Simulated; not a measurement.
# RuI4, r2SCAN: a self-consistent calculation at fixed positions

Program: an electronic-structure code (development build), plane waves with its own PAW datasets. The system is an isolated atom, molecule or cluster in a periodic box.

## Input

Lengths are in Å, energies in eV and positions fractional. Keys for the starting density, mixing and convergence are left out.

```yaml
crystal:
  lattice:
    - [12.930807, 0.0, 0.0]
    - [0.0, 13.349935, 0.0]
    - [0.0, 0.0, 13.502236]
  atoms:
    - { symbol: Ru, position: [0.558590797, 0.529582999, 0.528206703] }
    - { symbol: I, position: [0.593721923, 0.60159756, 0.329091741] }
    - { symbol: I, position: [0.656365277, 0.332846145, 0.54999218] }
    - { symbol: I, position: [0.343634723, 0.517217161, 0.569452609] }
    - { symbol: I, position: [0.654169615, 0.667153855, 0.670908259] }
kpoints:
  mp_grid: { grid: [1, 1, 1], shift: [0.0, 0.0, 0.0] }
magnetization:
  spin_polarized: false
scf:
  occupations: { method: fermi_dirac, width: 0.0574 }
  lower_state_search: "off"
hamiltonian:
  pseudopotentials: { kind: paw }
  xc: r2scan
basis:
  ecutwfc: 500
```

## Result

- Free energy: -35999.4639 eV per cell, -7199.8928 eV per atom (its zero depends on the PAW datasets)
- Energy extrapolated to zero smearing: -35999.4589 eV per cell
- Valence electrons: 84
- k-points at the start of the run: 1
- Spin: not polarised

Electrons near each atom are the smooth valence density's integral over a sphere (radii in Å: Ru 1.40, I 1.40). The spheres may overlap, only waves up to 11 Å⁻¹ are summed, and the values aren't ionic charges.

| Atom | Electrons |
|---|---|
| Ru 1 | 14.43 |
| I 2 | 14.95 |
| I 3 | 14.95 |
| I 4 | 14.96 |
| I 5 | 14.95 |

Long-wave Fourier components of the smooth valence density, as its integral over the cell times exp(-iG·r), in electrons:

| h k l | d, Å | Re | Im |
|---|---|---|---|
| 0 0 1 | 13.502 | -61.6 | 14.8 |
| 0 1 0 | 13.350 | -61.2 | 14.4 |
| 1 0 0 | 12.931 | -55.7 | 28.2 |
| 0 1 1 | 9.493 | 45.6 | -9.79 |
| 0 1 -1 | 9.493 | 47.1 | 5.18 |
| 1 0 1 | 9.339 | 37.6 | -21.7 |
| 1 0 -1 | 9.339 | 44.0 | -11.2 |
| 1 1 0 | 9.288 | 37.3 | -24.0 |
| 1 -1 0 | 9.288 | 46.8 | -0.84 |
| 1 1 1 | 7.652 | -39.5 | 10.1 |
| 1 1 -1 | 7.652 | -30.6 | 8.73 |
| 1 -1 1 | 7.652 | -30.2 | 5.80 |
| 1 -1 -1 | 7.652 | -27.3 | -1.00 |
| 0 0 2 | 6.751 | 18.7 | -25.2 |

This state isn't known to be the ground state.
